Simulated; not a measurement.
# Ba2, r2SCAN: a self-consistent calculation at fixed positions

Program: an electronic-structure code (development build), plane waves with its own PAW datasets. The system is an isolated atom, molecule or cluster in a periodic box.

## Input

Lengths are in Å, energies in eV and positions fractional. Keys for the starting density, mixing and convergence are left out.

```yaml
crystal:
  lattice:
    - [11.11652, 0.0, 0.0]
    - [0.0, 13.639999, 0.0]
    - [0.0, 0.0, 12.623419]
  atoms:
    - { symbol: Ba, position: [0.170473, 0.468614, 0.492225] }
    - { symbol: Ba, position: [0.193494, 0.106299, 0.36429] }
kpoints:
  mp_grid: { grid: [1, 1, 1], shift: [0.0, 0.0, 0.0] }
magnetization:
  spin_polarized: false
scf:
  occupations: { method: fermi_dirac }
  lower_state_search: "off"
hamiltonian:
  pseudopotentials: { kind: paw }
  xc: r2scan
basis:
  ecutwfc: 500
```

## Result

- Free energy: -11925.1065 eV per cell, -5962.5532 eV per atom (its zero depends on the PAW datasets)
- Energy extrapolated to zero smearing: -11925.0675 eV per cell
- Valence electrons: 20
- k-points at the start of the run: 1
- Spin: not polarised

Electrons near each atom are the smooth valence density's integral over a sphere (radii in Å: Ba 1.40). The spheres may overlap, only waves up to 11 Å⁻¹ are summed, and the values aren't ionic charges.

| Atom | Electrons |
|---|---|
| Ba 1 | 7.20 |
| Ba 2 | 7.20 |

Long-wave Fourier components of the smooth valence density, as its integral over the cell times exp(-iG·r), in electrons:

| h k l | d, Å | Re | Im |
|---|---|---|---|
| 0 1 0 | 13.640 | -1.82 | -7.58 |
| 0 0 1 | 12.623 | -15.1 | -7.31 |
| 1 0 0 | 11.117 | 7.34 | -16.1 |
| 0 1 1 | 9.265 | -0.13 | 0.58 |
| 0 1 -1 | 9.265 | 8.01 | 9.79 |
| 1 1 0 | 8.617 | -7.93 | -1.54 |
| 1 -1 0 | 8.617 | 4.66 | 3.64 |
| 1 0 1 | 8.343 | -11.9 | 9.90 |
| 1 0 -1 | 8.343 | 0.34 | 14.6 |
| 1 1 1 | 7.117 | 1.34 | 1.00 |
| 1 1 -1 | 7.117 | 11.7 | -3.11 |
| 1 -1 1 | 7.117 | -4.71 | -9.57 |
| 1 -1 -1 | 7.117 | 0.52 | 0.11 |
| 0 2 0 | 6.820 | 8.62 | -4.38 |

This state isn't known to be the ground state.
